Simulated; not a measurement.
# Be3P3Ta3, a composed functional: a self-consistent calculation at fixed positions

Program: an electronic-structure code (development build), plane waves with its own PAW datasets. The cell is a known structure type with other elements put in, at an estimated volume. It was generated, and needn't be a real material.

## Input

Lengths are in Å, energies in eV and positions fractional. Keys for the starting density, mixing and convergence are left out.

```yaml
crystal:
  lattice:
    - [6.252104, 0.0, 0.0]
    - [-3.126052, 5.414482, 0.0]
    - [0.0, 0.0, 3.213682]
  atoms:
    - { symbol: Be, position: [0.2536, 0.0, 0.0] }
    - { symbol: Be, position: [0.7464, 0.7464, 0.0] }
    - { symbol: Be, position: [0.0, 0.2536, 0.0] }
    - { symbol: P, position: [0.3333, 0.6667, 0.0] }
    - { symbol: P, position: [0.6667, 0.3333, 0.0] }
    - { symbol: Ta, position: [0.5937, 0.0, 0.5] }
    - { symbol: Ta, position: [0.4063, 0.4063, 0.5] }
    - { symbol: Ta, position: [0.0, 0.5937, 0.5] }
    - { symbol: P, position: [0.0, 0.0, 0.5] }
kpoints:
  mp_grid: { grid: [4, 4, 6], shift: [0.0, 0.0, 0.5] }
magnetization:
  spin_polarized: false
scf:
  occupations: { method: fermi_dirac, width: 0.0301 }
  lower_state_search: "off"
hamiltonian:
  pseudopotentials: { kind: paw }
  xc: { exchange: pbe, correlation: lda }
basis:
  ecutwfc: 420
```

## Result

- Free energy: -32652.1933 eV per cell, -3628.0215 eV per atom (its zero depends on the PAW datasets)
- Energy extrapolated to zero smearing: -32652.1857 eV per cell
- Valence electrons: 60
- k-points at the start of the run: 21
- Spin: not polarised

Electrons near each atom are the smooth valence density's integral over a sphere (radii in Å: Be 1.31, P 1.39, Ta 1.40). The spheres may overlap, only waves up to 11 Å⁻¹ are summed, and the values aren't ionic charges.

| Atom | Electrons |
|---|---|
| Be 1 | 2.29 |
| Be 2 | 2.29 |
| Be 3 | 2.29 |
| P 4 | 5.49 |
| P 5 | 5.49 |
| Ta 6 | 11.63 |
| Ta 7 | 11.63 |
| Ta 8 | 11.63 |
| P 9 | 5.27 |

Long-wave Fourier components of the smooth valence density, as its integral over the cell times exp(-iG·r), in electrons:

| h k l | d, Å | Re | Im |
|---|---|---|---|
| 0 1 0 | 5.415 | -5.54 | 0.00 |
| 1 0 0 | 5.415 | -5.54 | 0.00 |
| 1 -1 0 | 5.415 | -5.55 | 0.00 |
| 0 0 1 | 3.214 | -17.5 | 0.00 |
| 1 1 0 | 3.126 | -3.65 | 12.8 |
| 1 -2 0 | 3.126 | -3.65 | 12.8 |
| 2 -1 0 | 3.126 | -3.65 | -12.8 |
| 0 1 1 | 2.764 | 1.34 | 0.00 |
| 0 1 -1 | 2.764 | 1.34 | 0.00 |
| 1 0 1 | 2.764 | 1.34 | 0.00 |
| 1 0 -1 | 2.764 | 1.34 | 0.00 |
| 1 -1 1 | 2.764 | 1.34 | 0.00 |
| 1 -1 -1 | 2.764 | 1.34 | 0.00 |
| 0 2 0 | 2.707 | 9.85 | 0.00 |

This state isn't known to be the ground state.
